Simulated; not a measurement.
# Zn2Cu4O8, PBE +U: a self-consistent calculation at fixed positions

Program: an electronic-structure code (development build), plane waves with its own PAW datasets. The cell is a known structure type with other elements put in, at an estimated volume. It was generated, and needn't be a real material.

## Input

Lengths are in Å, energies in eV and positions fractional. Keys for the starting density, mixing and convergence are left out.

```yaml
crystal:
  lattice:
    - [0.0, 4.03422757, 4.03422757]
    - [4.03422757, 0.0, 4.03422757]
    - [4.03422757, 4.03422757, 0.0]
  atoms:
    - { symbol: Zn, position: [0.125, 0.125, 0.125] }
    - { symbol: Zn, position: [0.875, 0.875, 0.875] }
    - { symbol: Cu, position: [0.5, 0.5, 0.5] }
    - { symbol: Cu, position: [0.0, 0.5, 0.5] }
    - { symbol: Cu, position: [0.5, 0.5, 0.0] }
    - { symbol: Cu, position: [0.5, 0.0, 0.5] }
    - { symbol: O, position: [0.2635, 0.2635, 0.2635] }
    - { symbol: O, position: [0.2905, 0.7365, 0.7365] }
    - { symbol: O, position: [0.2635, 0.2635, 0.7095] }
    - { symbol: O, position: [0.7365, 0.2905, 0.7365] }
    - { symbol: O, position: [0.7095, 0.2635, 0.2635] }
    - { symbol: O, position: [0.7365, 0.7365, 0.7365] }
    - { symbol: O, position: [0.2635, 0.7095, 0.2635] }
    - { symbol: O, position: [0.7365, 0.7365, 0.2905] }
kpoints:
  mp_grid: { grid: [4, 4, 4], shift: [0.0, 0.0, 0.0] }
magnetization:
  spin_polarized: true
scf:
  occupations: { method: gaussian, width: 0.0526 }
hamiltonian:
  pseudopotentials: { kind: paw }
  xc: pbe
  hubbard:
    projectors: all-electron-ortho-atomic
    sites: [{ species: Cu, l: d, u_eff: 4.76 }]
basis:
  ecutwfc: 420
```

## Result

- Free energy: -37661.1741 eV per cell, -2690.0839 eV per atom (its zero depends on the PAW datasets)
- Energy extrapolated to zero smearing: -37661.1732 eV per cell
- Valence electrons: 148
- k-points at the start of the run: 8
- Spin: collinear
- Total spin moment of the cell: about 8.0 μB

Electrons near each atom are the smooth valence density's integral over a sphere (radii in Å: Zn 1.40, Cu 1.40, O 0.95). The spheres may overlap, only waves up to 11 Å⁻¹ are summed, and the values aren't ionic charges. The spin moments are the program's own, from other spheres that don't overlap.

| Atom | Electrons | Spin moment, μB |
|---|---|---|
| Zn 1 | 11.87 | 0.06 |
| Zn 2 | 11.87 | 0.06 |
| Cu 3 | 19.85 | 0.95 |
| Cu 4 | 19.85 | 0.95 |
| Cu 5 | 19.85 | 0.95 |
| Cu 6 | 19.85 | 0.95 |
| O 7 | 5.73 | 0.45 |
| O 8 | 5.73 | 0.45 |
| O 9 | 5.73 | 0.45 |
| O 10 | 5.73 | 0.45 |
| O 11 | 5.73 | 0.45 |
| O 12 | 5.73 | 0.45 |
| O 13 | 5.73 | 0.45 |
| O 14 | 5.73 | 0.45 |

Long-wave Fourier components of the smooth valence density, as its integral over the cell times exp(-iG·r), in electrons:

| h k l | d, Å | Re | Im |
|---|---|---|---|
| 0 0 1 | 4.658 | -24.5 | 0.00 |
| 0 1 0 | 4.658 | -24.5 | 0.00 |
| 1 0 0 | 4.658 | -24.5 | 0.00 |
| 1 1 1 | 4.658 | 24.5 | 0.00 |
| 0 1 -1 | 2.853 | 17.3 | 0.00 |
| 1 0 -1 | 2.853 | 17.3 | 0.00 |
| 1 1 2 | 2.853 | -17.3 | 0.00 |
| 1 2 1 | 2.853 | -17.3 | 0.00 |
| 1 -1 0 | 2.853 | 17.3 | 0.00 |
| 2 1 1 | 2.853 | -17.3 | 0.00 |
| 0 1 2 | 2.433 | -35.1 | 0.00 |
| 0 2 1 | 2.433 | -35.1 | 0.00 |
| 1 0 2 | 2.433 | -35.1 | 0.00 |
| 1 1 -1 | 2.433 | 35.1 | 0.00 |

This state isn't known to be the ground state.
